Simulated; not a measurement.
# Co2Pr2V, a composed functional: a self-consistent calculation at fixed positions

Program: an electronic-structure code (development build), plane waves with its own PAW datasets. The cell is a known structure type with other elements put in, then strained and with its atoms displaced. It was generated, and needn't be a real material.

## Input

Lengths are in Å, energies in eV and positions fractional. Keys for the starting density, mixing and convergence are left out.

```yaml
crystal:
  lattice:
    - [0.009481, 5.663527, 0.123637]
    - [4.188275, 0.007076, -0.024509]
    - [2.124629, 2.738353, -4.382865]
  atoms:
    - { symbol: Co, position: [0.797719, 0.539173, 0.979369] }
    - { symbol: Co, position: [0.219377, 0.442448, 0.985555] }
    - { symbol: Pr, position: [0.231511, 0.760222, 0.471978] }
    - { symbol: Pr, position: [0.641847, 0.171642, 0.652028] }
    - { symbol: V, position: [0.003207, 0.97958, 0.972898] }
kpoints:
  mp_grid: { grid: [4, 5, 4], shift: [0.0, 0.0, 0.5] }
magnetization:
  spin_polarized: false
scf:
  occupations: { method: fermi_dirac, width: 0.1336 }
  lower_state_search: "off"
hamiltonian:
  pseudopotentials: { kind: paw }
  xc:
    exchange: { pbe: { weight: 1.0, kappa: 1.07, mu: 0.2236 } }
    correlation: pbe
basis:
  ecutwfc: 420
```

## Result

- Free energy: -27063.0268 eV per cell, -5412.6054 eV per atom (its zero depends on the PAW datasets)
- Energy extrapolated to zero smearing: -27062.3851 eV per cell
- Valence electrons: 73
- k-points at the start of the run: 40
- Spin: not polarised

Electrons near each atom are the smooth valence density's integral over a sphere (radii in Å: Co 1.39, Pr 1.40, V 1.40). The spheres may overlap, only waves up to 11 Å⁻¹ are summed, and the values aren't ionic charges.

| Atom | Electrons |
|---|---|
| Co 1 | 16.90 |
| Co 2 | 16.79 |
| Pr 3 | 10.61 |
| Pr 4 | 10.46 |
| V 5 | 12.39 |

Long-wave Fourier components of the smooth valence density, as its integral over the cell times exp(-iG·r), in electrons:

| h k l | d, Å | Re | Im |
|---|---|---|---|
| 1 0 0 | 4.867 | 13.5 | -2.63 |
| 1 0 1 | 4.677 | 12.2 | 1.96 |
| 0 0 1 | 4.429 | 26.2 | 10.6 |
| 0 1 1 | 3.804 | -13.1 | -2.40 |
| 0 1 0 | 3.769 | -13.1 | 0.59 |
| 1 1 1 | 3.373 | -17.5 | -1.94 |
| 1 -1 0 | 3.361 | -2.28 | -3.88 |
| 2 0 1 | 2.830 | -4.41 | 5.04 |
| 1 -1 -1 | 2.724 | 15.0 | 1.76 |
| 1 1 0 | 2.705 | 1.69 | 5.41 |
| 1 0 -1 | 2.666 | 18.4 | 2.44 |
| 1 1 2 | 2.662 | 3.16 | -0.63 |
| 1 -1 1 | 2.633 | 16.8 | -1.43 |
| 1 0 2 | 2.572 | 17.7 | 0.71 |

This state isn't known to be the ground state.
